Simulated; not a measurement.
# SmNi2Si2, a composed functional: a self-consistent calculation at fixed positions

Program: an electronic-structure code (development build), plane waves with its own PAW datasets. The cell is strained, with displaced atoms. It was generated, and needn't be a real material.

## Input

Lengths are in Å, energies in eV and positions fractional. Keys for the starting density, mixing and convergence are left out.

```yaml
crystal:
  lattice:
    - [-0.008234, 3.950068, 0.011865]
    - [3.943075, -0.008234, -0.000528]
    - [1.968052, 1.956702, -4.715904]
  atoms:
    - { symbol: Sm, position: [0.999608, 0.979402, 0.995738] }
    - { symbol: Ni, position: [0.724157, 0.219858, 0.535925] }
    - { symbol: Ni, position: [0.21711, 0.753, 0.510054] }
    - { symbol: Si, position: [0.407739, 0.425951, 0.240053] }
    - { symbol: Si, position: [0.639981, 0.589566, 0.737036] }
kpoints:
  mp_grid: { grid: [5, 5, 4], shift: [0.0, 0.0, 0.5] }
magnetization:
  spin_polarized: false
scf:
  occupations: { method: fermi_dirac }
  lower_state_search: "off"
hamiltonian:
  pseudopotentials: { kind: paw }
  xc: { exchange: slater, correlation: none }
basis:
  ecutwfc: 420
```

## Result

- Free energy: -20452.6789 eV per cell, -4090.5358 eV per atom (its zero depends on the PAW datasets)
- Energy extrapolated to zero smearing: -20452.2883 eV per cell
- Valence electrons: 60
- k-points at the start of the run: 50
- Spin: not polarised

Electrons near each atom are the smooth valence density's integral over a sphere (radii in Å: Sm 1.40, Ni 1.38, Si 1.40). The spheres may overlap, only waves up to 11 Å⁻¹ are summed, and the values aren't ionic charges.

| Atom | Electrons |
|---|---|
| Sm 1 | 13.80 |
| Ni 2 | 18.12 |
| Ni 3 | 18.10 |
| Si 4 | 3.71 |
| Si 5 | 4.14 |

Long-wave Fourier components of the smooth valence density, as its integral over the cell times exp(-iG·r), in electrons:

| h k l | d, Å | Re | Im |
|---|---|---|---|
| 0 0 1 | 4.721 | -19.4 | 4.91 |
| 1 0 0 | 3.652 | 8.37 | 0.56 |
| 0 1 1 | 3.639 | 7.81 | 1.60 |
| 0 1 0 | 3.638 | 10.2 | 1.75 |
| 1 0 1 | 3.636 | 4.91 | 0.36 |
| 1 -1 0 | 2.796 | -16.4 | -3.81 |
| 1 1 1 | 2.785 | -16.6 | -2.27 |
| 1 0 -1 | 2.469 | 8.89 | 0.14 |
| 0 1 2 | 2.460 | 6.19 | 1.63 |
| 0 1 -1 | 2.460 | 2.91 | -0.37 |
| 1 0 2 | 2.454 | 12.0 | -0.11 |
| 1 -1 -1 | 2.411 | 29.6 | 4.83 |
| 1 1 0 | 2.403 | 29.8 | 7.18 |
| 1 -1 1 | 2.401 | 30.2 | -1.69 |

This state isn't known to be the ground state.
